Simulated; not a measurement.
# B6Th, PBE: a self-consistent calculation at fixed positions

Program: an electronic-structure code (development build), plane waves with its own PAW datasets. The cell matches entry 1511649 of the Crystallography Open Database, at 0.983 times its volume per atom.

## Input

Lengths are in Å, energies in eV and positions fractional. Keys for the starting density, mixing and convergence are left out.

```yaml
crystal:
  lattice:
    - [4.06977, 0.0, 0.0]
    - [0.0, 4.06977, 0.0]
    - [0.0, 0.0, 4.06977]
  atoms:
    - { symbol: B, position: [0.197, 0.5, 0.5] }
    - { symbol: B, position: [0.5, 0.197, 0.5] }
    - { symbol: B, position: [0.803, 0.5, 0.5] }
    - { symbol: B, position: [0.5, 0.803, 0.5] }
    - { symbol: B, position: [0.5, 0.5, 0.197] }
    - { symbol: B, position: [0.5, 0.5, 0.803] }
    - { symbol: Th, position: [0.0, 0.0, 0.0] }
kpoints:
  mp_grid: { grid: [5, 5, 5], shift: [0.0, 0.0, 0.0] }
magnetization:
  spin_polarized: false
scf:
  occupations: { method: fermi_dirac }
  lower_state_search: "off"
hamiltonian:
  pseudopotentials: { kind: paw }
  xc: pbe
basis:
  ecutwfc: 420
```

## Result

- Free energy: -14172.5286 eV per cell, -2024.6469 eV per atom (its zero depends on the PAW datasets)
- Energy extrapolated to zero smearing: -14172.4996 eV per cell
- Valence electrons: 30
- k-points at the start of the run: 10
- Spin: not polarised

Electrons near each atom are the smooth valence density's integral over a sphere (radii in Å: B 1.15, Th 1.40). The spheres may overlap, only waves up to 11 Å⁻¹ are summed, and the values aren't ionic charges.

| Atom | Electrons |
|---|---|
| B 1 | 3.74 |
| B 2 | 3.74 |
| B 3 | 3.74 |
| B 4 | 3.74 |
| B 5 | 3.74 |
| B 6 | 3.74 |
| Th 7 | 8.57 |

Long-wave Fourier components of the smooth valence density, as its integral over the cell times exp(-iG·r), in electrons:

| h k l | d, Å | Re | Im |
|---|---|---|---|
| 0 0 1 | 4.070 | -0.50 | 0.00 |
| 0 1 0 | 4.070 | -0.50 | 0.00 |
| 1 0 0 | 4.070 | -0.50 | 0.00 |
| 0 1 1 | 2.878 | 4.38 | 0.00 |
| 0 1 -1 | 2.878 | 4.38 | 0.00 |
| 1 0 1 | 2.878 | 4.38 | 0.00 |
| 1 0 -1 | 2.878 | 4.38 | 0.00 |
| 1 1 0 | 2.878 | 4.38 | 0.00 |
| 1 -1 0 | 2.878 | 4.38 | 0.00 |
| 1 1 1 | 2.350 | 3.90 | 0.00 |
| 1 1 -1 | 2.350 | 3.90 | 0.00 |
| 1 -1 1 | 2.350 | 3.90 | 0.00 |
| 1 -1 -1 | 2.350 | 3.90 | 0.00 |
| 0 0 2 | 2.035 | 2.66 | 0.00 |

This state isn't known to be the ground state.
